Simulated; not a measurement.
# Y4Cd4, r2SCAN: a self-consistent calculation at fixed positions

Program: an electronic-structure code (development build), plane waves with its own PAW datasets. The cell is a crystal's, with a point defect. It was generated, and needn't be a real material.

## Input

Lengths are in Å, energies in eV and positions fractional. Keys for the starting density, mixing and convergence are left out.

```yaml
crystal:
  lattice:
    - [3.787444, -0.0474, -3.891092]
    - [-0.005524, 7.719396, 0.089276]
    - [3.812254, 0.041876, 3.915902]
  atoms:
    - { symbol: "Y", position: [0.009344, 0.980568, 0.982008] }
    - { symbol: "Y", position: [0.973378, 0.515407, 0.992293] }
    - { symbol: Cd, position: [0.514237, 0.972889, 0.515389] }
    - { symbol: "Y", position: [0.485281, 0.506843, 0.539777] }
    - { symbol: Cd, position: [0.990138, 0.242012, 0.500052] }
    - { symbol: Cd, position: [0.035401, 0.746815, 0.549763] }
    - { symbol: Cd, position: [0.520704, 0.262622, 0.044625] }
    - { symbol: "Y", position: [0.516518, 0.777839, 0.000133] }
kpoints:
  mp_grid: { grid: [4, 3, 4], shift: [0.0, 0.5, 0.5] }
magnetization:
  spin_polarized: false
scf:
  occupations: { method: gaussian, width: 0.192 }
  lower_state_search: "off"
hamiltonian:
  pseudopotentials: { kind: paw }
  xc: r2scan
basis:
  ecutwfc: 500
```

## Result

- Free energy: -48511.9484 eV per cell, -6063.9936 eV per atom (its zero depends on the PAW datasets)
- Energy extrapolated to zero smearing: -48511.8790 eV per cell
- Valence electrons: 124
- k-points at the start of the run: 24
- Spin: not polarised

Electrons near each atom are the smooth valence density's integral over a sphere (radii in Å: Y 1.40, Cd 1.40). The spheres may overlap, only waves up to 11 Å⁻¹ are summed, and the values aren't ionic charges.

| Atom | Electrons |
|---|---|
| Y 1 | 8.81 |
| Y 2 | 8.79 |
| Cd 3 | 18.69 |
| Y 4 | 8.75 |
| Cd 5 | 18.69 |
| Cd 6 | 18.80 |
| Cd 7 | 18.70 |
| Y 8 | 8.95 |

Long-wave Fourier components of the smooth valence density, as the integral over the cell of the density times exp(-iG·r), in electrons:

| h k l | d, Å | Re | Im |
|---|---|---|---|
| 0 1 0 | 7.718 | 9.58 | -3.48 |
| 0 0 1 | 5.463 | -17.7 | 5.73 |
| 1 0 0 | 5.428 | -0.28 | 2.07 |
| 0 1 1 | 4.491 | -19.7 | -8.68 |
| 1 -1 0 | 4.476 | -14.0 | -6.67 |
| 0 1 -1 | 4.428 | 0.55 | -9.58 |
| 1 1 0 | 4.404 | -2.59 | 7.75 |
| 1 0 -1 | 3.903 | -18.1 | -1.98 |
| 0 2 0 | 3.859 | -18.5 | 7.43 |
| 1 0 1 | 3.800 | -14.9 | 11.7 |
| 1 -1 -1 | 3.515 | 11.0 | -16.2 |
| 1 1 -1 | 3.451 | 6.04 | 9.32 |
| 1 -1 1 | 3.411 | 10.8 | -16.8 |
| 1 1 1 | 3.407 | 5.24 | 10.3 |

This state isn't known to be the ground state.
